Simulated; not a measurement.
# Ir2O4BPd3La, r2SCAN: a self-consistent calculation at fixed positions

Program: an electronic-structure code (development build), plane waves with its own PAW datasets. The cell is a stack of two films. It was generated, and needn't be a real material.

## Input

Lengths are in Å, energies in eV and positions fractional. Keys for the starting density, mixing and convergence are left out.

```yaml
crystal:
  lattice:
    - [4.350834, -0.000814, 0.014729]
    - [0.000814, -4.238756, -0.000303]
    - [0.025291, 0.000521, 7.275647]
  atoms:
    - { symbol: Ir, position: [0.920181, 0.252279, 0.316053] }
    - { symbol: Ir, position: [0.371899, 0.80186, 0.101277] }
    - { symbol: O, position: [0.269482, 0.648559, 0.327407] }
    - { symbol: O, position: [0.701682, 0.506187, 0.131007] }
    - { symbol: O, position: [0.560745, 0.97844, 0.33955] }
    - { symbol: O, position: [0.049812, 0.083604, 0.097183] }
    - { symbol: B, position: [0.06467, 0.144017, 0.843971] }
    - { symbol: Pd, position: [0.582754, 0.122823, 0.846618] }
    - { symbol: Pd, position: [0.083768, 0.149583, 0.604912] }
    - { symbol: Pd, position: [0.088364, 0.617039, 0.833445] }
    - { symbol: La, position: [0.572739, 0.611173, 0.598544] }
kpoints:
  mp_grid: { grid: [4, 4, 3], shift: [0.5, 0.5, 0.5] }
magnetization:
  spin_polarized: false
scf:
  occupations: { method: fermi_dirac }
  lower_state_search: "off"
hamiltonian:
  pseudopotentials: { kind: paw }
  xc: r2scan
basis:
  ecutwfc: 500
```

## Result

- Free energy: -53538.9727 eV per cell, -4867.1793 eV per atom (its zero depends on the PAW datasets)
- Energy extrapolated to zero smearing: -53538.8630 eV per cell
- Valence electrons: 126
- k-points at the start of the run: 24
- Spin: not polarised

Electrons near each atom are the smooth valence density's integral over a sphere (radii in Å: Ir 1.40, O 0.95, B 1.15, Pd 1.40, La 1.40). The spheres may overlap, only waves up to 11 Å⁻¹ are summed, and the values aren't ionic charges.

| Atom | Electrons |
|---|---|
| Ir 1 | 16.64 |
| Ir 2 | 16.98 |
| O 3 | 5.77 |
| O 4 | 5.71 |
| O 5 | 5.71 |
| O 6 | 5.90 |
| B 7 | 3.75 |
| Pd 8 | 17.72 |
| Pd 9 | 18.20 |
| Pd 10 | 17.87 |
| La 11 | 8.50 |

Long-wave Fourier components of the smooth valence density, as its integral over the cell times exp(-iG·r), in electrons:

| h k l | d, Å | Re | Im |
|---|---|---|---|
| 0 0 1 | 7.276 | 7.74 | 5.07 |
| 1 0 0 | 4.351 | 8.46 | -8.53 |
| 0 1 0 | 4.239 | 9.53 | -7.58 |
| 1 0 1 | 3.745 | -6.45 | 1.50 |
| 1 0 -1 | 3.723 | -14.4 | -6.70 |
| 0 1 -1 | 3.663 | -4.11 | 13.3 |
| 0 1 1 | 3.662 | 4.47 | 13.8 |
| 0 0 2 | 3.638 | -14.8 | 4.19 |
| 1 1 0 | 3.037 | 9.58 | -15.9 |
| 1 -1 0 | 3.035 | -22.3 | 16.3 |
| 1 1 1 | 2.807 | -22.6 | -0.01 |
| 1 -1 1 | 2.806 | -7.23 | -8.64 |
| 1 0 2 | 2.800 | -12.6 | -4.13 |
| 1 1 -1 | 2.798 | 22.5 | 23.9 |

This state isn't known to be the ground state.
